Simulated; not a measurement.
# Ta2I4O2, PBEsol with spin-orbit coupling: a self-consistent calculation at fixed positions

Program: an electronic-structure code (development build), plane waves with its own PAW datasets. The cell is strained, with displaced atoms. It was generated, and needn't be a real material.

## Input

Lengths are in Å, energies in eV and positions fractional. Keys for the starting density, mixing and convergence are left out.

```yaml
crystal:
  lattice:
    - [0.221356, 4.149051, -0.011013]
    - [7.676192, -1.636002, 0.038296]
    - [1.979201, 0.133727, -6.912343]
  atoms:
    - { symbol: Ta, position: [0.963246, 0.992372, 0.73391] }
    - { symbol: Ta, position: [0.01916, 0.03771, 0.282253] }
    - { symbol: I, position: [0.13522, 0.24087, 0.914642] }
    - { symbol: I, position: [0.927033, 0.76474, 0.107839] }
    - { symbol: I, position: [0.132077, 0.319231, 0.397575] }
    - { symbol: I, position: [0.815846, 0.711464, 0.555765] }
    - { symbol: O, position: [0.436268, 0.967199, 0.741823] }
    - { symbol: O, position: [0.505164, 0.027493, 0.308818] }
kpoints:
  mp_grid: { grid: [5, 3, 3], shift: [0.0, 0.5, 0.5] }
magnetization:
  noncollinear: true
  spin_orbit: true
scf:
  occupations: { method: fermi_dirac }
hamiltonian:
  pseudopotentials: { kind: paw_fr }
  xc: pbesol
basis:
  ecutwfc: 420
```

## Result

- Free energy: -50522.8084 eV per cell, -6315.3510 eV per atom (its zero depends on the PAW datasets)
- Energy extrapolated to zero smearing: -50522.7987 eV per cell
- Valence electrons: 106
- k-points at the start of the run: 23
- Spin: spinor wavefunctions, with every site's spin moment under 0.01 μB

Electrons near each atom are the smooth valence density's integral over a sphere (radii in Å: Ta 1.40, I 1.40, O 0.95). The spheres may overlap, only waves up to 11 Å⁻¹ are summed, and the values aren't ionic charges.

| Atom | Electrons |
|---|---|
| Ta 1 | 11.17 |
| Ta 2 | 11.33 |
| I 3 | 15.24 |
| I 4 | 15.19 |
| I 5 | 15.19 |
| I 6 | 15.15 |
| O 7 | 5.60 |
| O 8 | 5.60 |

Long-wave Fourier components of the smooth valence density, as the integral over the cell of the density times exp(-iG·r), in electrons:

| h k l | d, Å | Re | Im |
|---|---|---|---|
| 0 1 0 | 7.465 | 25.9 | -0.92 |
| 0 0 1 | 6.920 | -7.28 | -5.12 |
| 0 1 1 | 5.936 | 3.28 | -0.37 |
| 0 1 -1 | 4.505 | 5.25 | -5.37 |
| 1 0 0 | 4.091 | 40.0 | -2.61 |
| 1 -1 0 | 3.879 | 36.6 | 1.68 |
| 0 2 0 | 3.733 | -17.4 | 1.79 |
| 0 2 1 | 3.733 | -5.90 | 3.03 |
| 1 0 1 | 3.652 | 2.02 | -12.3 |
| 0 1 2 | 3.523 | 14.5 | 4.29 |
| 1 -1 -1 | 3.480 | 1.22 | -4.47 |
| 0 0 2 | 3.460 | -2.80 | 6.67 |
| 1 0 -1 | 3.404 | 5.16 | -0.90 |
| 1 1 0 | 3.353 | -27.8 | -1.30 |

This state isn't known to be the ground state.
